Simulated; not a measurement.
# Cu4S6Sn2, a composed functional: a self-consistent calculation at fixed positions

Program: an electronic-structure code (development build), plane waves with its own PAW datasets. The cell is a slab in vacuum. It was generated, and needn't be a real material.

## Input

Lengths are in Å, energies in eV and positions fractional. Keys for the starting density, mixing and convergence are left out.

```yaml
crystal:
  lattice:
    - [6.617538, 0.0, 0.0]
    - [2.074915, 6.233803, 0.0]
    - [0.0, 0.0, 21.25893922]
  atoms:
    - { symbol: Cu, position: [0.508718, 0.469532, 0.49630974], spin: 1.0 }
    - { symbol: Cu, position: [0.045816, 0.950378, 0.50777233], spin: 1.0 }
    - { symbol: Cu, position: [0.027034, 0.493887, 0.41228175], spin: 1.0 }
    - { symbol: Cu, position: [0.515751, 0.974792, 0.59333229], spin: 1.0 }
    - { symbol: S, position: [0.90577, 0.855129, 0.3998318] }
    - { symbol: S, position: [0.458843, 0.340956, 0.6001682] }
    - { symbol: S, position: [0.366357, 0.846033, 0.50410737] }
    - { symbol: S, position: [0.877406, 0.346291, 0.50172259] }
    - { symbol: S, position: [0.858154, 0.886987, 0.58629392] }
    - { symbol: S, position: [0.383093, 0.357105, 0.43272795] }
    - { symbol: Sn, position: [0.003995, 0.496478, 0.59015045] }
    - { symbol: Sn, position: [0.51086, 0.006173, 0.42271212] }
kpoints:
  mp_grid: { grid: [3, 3, 1], shift: [0.0, 0.5, 0.0] }
magnetization:
  spin_polarized: true
scf:
  occupations: { method: fermi_dirac, width: 0.1073 }
hamiltonian:
  pseudopotentials: { kind: paw }
  xc: { exchange: slater, correlation: pbe }
efield:
  axis: 3
  dipole_correction: true
basis:
  ecutwfc: 420
```

## Result

- Free energy: -42853.5318 eV per cell, -3571.1277 eV per atom (its zero depends on the PAW datasets)
- Energy extrapolated to zero smearing: -42853.4238 eV per cell
- Valence electrons: 140
- k-points at the start of the run: 5
- Spin: collinear, with every site's spin moment under 0.01 μB

Electrons near each atom are the smooth valence density's integral over a sphere (radii in Å: Cu 1.40, S 1.32, Sn 1.40). The spheres may overlap, only waves up to 11 Å⁻¹ are summed, and the values aren't ionic charges.

| Atom | Electrons |
|---|---|
| Cu 1 | 19.22 |
| Cu 2 | 18.90 |
| Cu 3 | 18.44 |
| Cu 4 | 18.54 |
| S 5 | 5.15 |
| S 6 | 5.08 |
| S 7 | 5.56 |
| S 8 | 5.28 |
| S 9 | 5.38 |
| S 10 | 5.96 |
| Sn 11 | 12.17 |
| Sn 12 | 12.43 |

Long-wave Fourier components of the smooth valence density, as its integral over the cell times exp(-iG·r), in electrons:

| h k l | d, Å | Re | Im |
|---|---|---|---|
| 0 0 1 | 21.259 | -125 | 2.86 |
| 0 0 2 | 10.630 | 86.5 | -3.74 |
| 0 0 3 | 7.086 | -39.1 | 1.90 |
| 1 0 0 | 6.279 | -1.80 | -2.91 |
| 0 1 0 | 6.234 | 0.25 | 2.51 |
| 1 0 1 | 6.022 | -0.68 | -4.48 |
| 1 0 -1 | 6.022 | 4.51 | 11.2 |
| 0 1 1 | 5.982 | -0.88 | 5.88 |
| 0 1 -1 | 5.982 | 0.72 | -10.2 |
| 1 0 2 | 5.406 | 2.37 | 7.36 |
| 1 0 -2 | 5.406 | -6.71 | -16.3 |
| 0 1 2 | 5.377 | 1.76 | -12.8 |
| 0 1 -2 | 5.377 | -2.48 | 15.4 |
| 1 1 0 | 5.348 | -19.3 | 14.8 |

This state isn't known to be the ground state.
